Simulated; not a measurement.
# O6Ti2B2, PBE: a self-consistent calculation at fixed positions

Program: an electronic-structure code (development build), plane waves with its own PAW datasets. The cell is strained, with displaced atoms. It was generated, and needn't be a real material.

## Input

Lengths are in Å, energies in eV and positions fractional. Keys for the starting density, mixing and convergence are left out.

```yaml
crystal:
  lattice:
    - [2.278022, 4.020063, 0.031061]
    - [-2.467136, 4.129248, -0.052745]
    - [0.15242, -2.729786, 5.079273]
  atoms:
    - { symbol: O, position: [0.955823, 0.228201, 0.743121] }
    - { symbol: O, position: [0.553409, 0.932912, 0.738169] }
    - { symbol: O, position: [0.248852, 0.564515, 0.749585] }
    - { symbol: O, position: [0.04126, 0.750586, 0.25039] }
    - { symbol: O, position: [0.460941, 0.025635, 0.22601] }
    - { symbol: O, position: [0.75193, 0.466199, 0.245044] }
    - { symbol: Ti, position: [0.988765, 0.023794, 0.004256] }
    - { symbol: Ti, position: [0.50812, 0.512086, 0.495839] }
    - { symbol: B, position: [0.241429, 0.235853, 0.744698] }
    - { symbol: B, position: [0.758945, 0.754796, 0.26608] }
kpoints:
  mp_grid: { grid: [5, 5, 4], shift: [0.5, 0.5, 0.5] }
magnetization:
  spin_polarized: false
scf:
  occupations: { method: fermi_dirac }
  lower_state_search: "off"
hamiltonian:
  pseudopotentials: { kind: paw }
  xc: pbe
basis:
  ecutwfc: 420
```

## Result

- Free energy: -8725.4556 eV per cell, -872.5456 eV per atom (its zero depends on the PAW datasets)
- Energy extrapolated to zero smearing: -8725.2927 eV per cell
- Valence electrons: 66
- k-points at the start of the run: 50
- Spin: not polarised

Electrons near each atom are the smooth valence density's integral over a sphere (radii in Å: O 0.95, Ti 1.40, B 1.15). The spheres may overlap, only waves up to 11 Å⁻¹ are summed, and the values aren't ionic charges.

| Atom | Electrons |
|---|---|
| O 1 | 5.92 |
| O 2 | 5.85 |
| O 3 | 5.73 |
| O 4 | 5.92 |
| O 5 | 5.89 |
| O 6 | 5.95 |
| Ti 7 | 11.19 |
| Ti 8 | 11.17 |
| B 9 | 4.53 |
| B 10 | 5.63 |

Long-wave Fourier components of the smooth valence density, as its integral over the cell times exp(-iG·r), in electrons:

| h k l | d, Å | Re | Im |
|---|---|---|---|
| 0 0 1 | 5.070 | 0.06 | -0.49 |
| 0 1 0 | 3.997 | 0.85 | 1.73 |
| 1 1 -1 | 3.937 | -0.44 | -0.88 |
| 1 0 0 | 3.910 | 0.33 | 1.56 |
| 0 1 -1 | 3.716 | 9.55 | -2.75 |
| 1 1 0 | 3.583 | 9.56 | -2.64 |
| 1 0 -1 | 3.511 | 8.12 | -0.14 |
| 1 0 1 | 2.800 | 19.0 | -0.05 |
| 1 1 -2 | 2.784 | 19.2 | -2.18 |
| 0 1 1 | 2.768 | 19.1 | -1.07 |
| 0 0 2 | 2.535 | -12.9 | -2.27 |
| 0 1 -2 | 2.499 | 0.09 | -0.08 |
| 1 1 1 | 2.432 | -0.11 | 1.22 |
| 1 2 -1 | 2.404 | 1.69 | -1.72 |

This state isn't known to be the ground state.
